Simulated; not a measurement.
# Ag2As4Ce2, PBE: a self-consistent calculation at fixed positions

Program: an electronic-structure code (development build), plane waves with its own PAW datasets. The cell is strained, with displaced atoms. It was generated, and needn't be a real material.

## Input

Lengths are in Å, energies in eV and positions fractional. Keys for the starting density, mixing and convergence are left out.

```yaml
crystal:
  lattice:
    - [4.076074, 0.072242, 0.015983]
    - [0.072242, 4.115033, -0.097035]
    - [0.041258, -0.250486, 11.160243]
  atoms:
    - { symbol: Ag, position: [0.76749, 0.321553, 0.997064] }
    - { symbol: Ag, position: [0.20865, 0.707567, 0.004751] }
    - { symbol: As, position: [0.199701, 0.290154, 0.183591] }
    - { symbol: As, position: [0.768253, 0.691902, 0.825355] }
    - { symbol: Ce, position: [0.324611, 0.331481, 0.733327] }
    - { symbol: Ce, position: [0.698842, 0.796148, 0.285887] }
    - { symbol: As, position: [0.734587, 0.27927, 0.482726] }
    - { symbol: As, position: [0.210596, 0.780317, 0.503308] }
kpoints:
  mp_grid: { grid: [5, 5, 2], shift: [0.0, 0.5, 0.5] }
magnetization:
  spin_polarized: true
scf:
  occupations: { method: fermi_dirac }
hamiltonian:
  pseudopotentials: { kind: paw }
  xc: pbe
basis:
  ecutwfc: 420
```

## Result

- Free energy: -47761.1957 eV per cell, -5970.1495 eV per atom (its zero depends on the PAW datasets)
- Energy extrapolated to zero smearing: -47761.0033 eV per cell
- Valence electrons: 122
- k-points at the start of the run: 25
- Spin: collinear
- Total spin moment of the cell: about 1.3 μB

Electrons near each atom are the smooth valence density's integral over a sphere (radii in Å: Ag 1.40, As 1.40, Ce 1.40). The spheres may overlap, only waves up to 11 Å⁻¹ are summed, and the values aren't ionic charges. The spin moments are the program's own, from other spheres that don't overlap.

| Atom | Electrons | Spin moment, μB |
|---|---|---|
| Ag 1 | 18.20 | -0.01 |
| Ag 2 | 18.16 | 0.00 |
| As 3 | 14.05 | -0.02 |
| As 4 | 14.30 | -0.02 |
| Ce 5 | 9.40 | 0.68 |
| Ce 6 | 9.32 | 0.60 |
| As 7 | 13.93 | -0.01 |
| As 8 | 13.88 | 0.00 |

Long-wave Fourier components of the smooth valence density, as its integral over the cell times exp(-iG·r), in electrons:

| h k l | d, Å | Re | Im |
|---|---|---|---|
| 0 0 1 | 11.151 | 16.7 | -1.63 |
| 0 0 2 | 5.575 | 26.2 | 4.86 |
| 0 1 0 | 4.110 | -19.2 | 1.16 |
| 1 0 0 | 4.074 | 7.05 | 1.66 |
| 0 1 -1 | 3.915 | -4.47 | 6.35 |
| 1 0 1 | 3.838 | -1.47 | -2.80 |
| 1 0 -1 | 3.816 | 14.4 | 3.09 |
| 0 1 1 | 3.800 | -22.6 | -5.24 |
| 0 0 3 | 3.717 | -9.69 | -2.61 |
| 0 1 -2 | 3.384 | 11.3 | 2.60 |
| 1 0 2 | 3.303 | -15.9 | -1.09 |
| 1 0 -2 | 3.276 | 30.6 | 3.31 |
| 0 1 2 | 3.237 | -18.8 | 1.64 |
| 1 1 0 | 2.946 | 14.8 | -0.22 |

This state isn't known to be the ground state. An open f shell has many self-consistent states, and a run often ends in a higher one.
